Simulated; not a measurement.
# Tm4Si8Rh8, PBE: a self-consistent calculation at fixed positions

Program: an electronic-structure code (development build), plane waves with its own PAW datasets. The cell is a crystal's, with a point defect. It was generated, and needn't be a real material.

## Input

Lengths are in Å, energies in eV and positions fractional. Keys for the starting density, mixing and convergence are left out.

```yaml
crystal:
  lattice:
    - [2.141041, 1.888447, 5.176781]
    - [8.027968, -0.086251, 0.25021]
    - [1.786692, 6.058859, -5.192526]
  atoms:
    - { symbol: Tm, position: [0.973801, 0.010154, 0.981738] }
    - { symbol: Tm, position: [0.998609, 0.517599, 0.99836] }
    - { symbol: Tm, position: [0.470168, 0.268852, 0.531303] }
    - { symbol: Tm, position: [0.492626, 0.745194, 0.490433] }
    - { symbol: Si, position: [0.117188, 0.176479, 0.323813] }
    - { symbol: Si, position: [0.048743, 0.650799, 0.318524] }
    - { symbol: Si, position: [0.562265, 0.409172, 0.802422] }
    - { symbol: Rh, position: [0.592543, 0.902561, 0.811374] }
    - { symbol: Si, position: [0.456896, 0.088861, 0.193234] }
    - { symbol: Si, position: [0.450308, 0.576162, 0.192068] }
    - { symbol: Si, position: [0.938274, 0.351127, 0.679251] }
    - { symbol: Si, position: [0.903424, 0.875496, 0.69222] }
    - { symbol: Rh, position: [0.137946, 0.05264, 0.637092] }
    - { symbol: Rh, position: [0.095153, 0.558698, 0.612075] }
    - { symbol: Rh, position: [0.646636, 0.311934, 0.110212] }
    - { symbol: Si, position: [0.612433, 0.799447, 0.122802] }
    - { symbol: Rh, position: [0.380751, 0.194081, 0.851761] }
    - { symbol: Rh, position: [0.395373, 0.704527, 0.882853] }
    - { symbol: Rh, position: [0.866252, 0.454456, 0.381024] }
    - { symbol: Rh, position: [0.898246, 0.929524, 0.357807] }
kpoints:
  mp_grid: { grid: [4, 3, 3], shift: [0.0, 0.0, 0.5] }
magnetization:
  spin_polarized: false
scf:
  occupations: { method: fermi_dirac, width: 0.0215 }
  lower_state_search: "off"
hamiltonian:
  pseudopotentials: { kind: paw }
  xc: pbe
basis:
  ecutwfc: 420
```

## Result

- Free energy: -107967.5956 eV per cell, -5398.3798 eV per atom (its zero depends on the PAW datasets)
- Energy extrapolated to zero smearing: -107967.5392 eV per cell
- Valence electrons: 260
- k-points at the start of the run: 19
- Spin: not polarised

Electrons near each atom are the smooth valence density's integral over a sphere (radii in Å: Tm 1.40, Si 1.40, Rh 1.40). The spheres may overlap, only waves up to 11 Å⁻¹ are summed, and the values aren't ionic charges.

| Atom | Electrons |
|---|---|
| Tm 1 | 20.94 |
| Tm 2 | 20.89 |
| Tm 3 | 21.07 |
| Tm 4 | 20.91 |
| Si 5 | 3.60 |
| Si 6 | 4.22 |
| Si 7 | 3.85 |
| Rh 8 | 16.95 |
| Si 9 | 3.66 |
| Si 10 | 3.91 |
| Si 11 | 4.14 |
| Si 12 | 3.75 |
| Rh 13 | 16.61 |
| Rh 14 | 16.70 |
| Rh 15 | 16.48 |
| Si 16 | 3.74 |
| Rh 17 | 16.69 |
| Rh 18 | 16.56 |
| Rh 19 | 16.86 |
| Rh 20 | 16.52 |

Long-wave Fourier components of the smooth valence density, as its integral over the cell times exp(-iG·r), in electrons:

| h k l | d, Å | Re | Im |
|---|---|---|---|
| 0 0 1 | 7.530 | -3.97 | 27.2 |
| 0 1 0 | 7.030 | 2.15 | -0.71 |
| 0 1 1 | 6.211 | 2.26 | 12.3 |
| 1 1 0 | 5.484 | -5.25 | 3.02 |
| 1 0 -1 | 5.140 | -21.1 | 27.2 |
| 1 0 0 | 5.116 | -0.55 | 1.00 |
| 1 1 -1 | 4.722 | 8.65 | 25.2 |
| 0 1 -1 | 4.480 | 10.3 | -20.2 |
| 1 1 1 | 4.191 | 8.79 | -14.1 |
| 0 1 2 | 3.867 | -44.2 | 14.7 |
| 1 2 0 | 3.813 | 62.1 | 3.06 |
| 0 0 2 | 3.765 | 49.4 | 17.8 |
| 1 -1 -1 | 3.744 | 1.11 | 2.46 |
| 1 0 -2 | 3.707 | 18.9 | 4.19 |

This state isn't known to be the ground state.
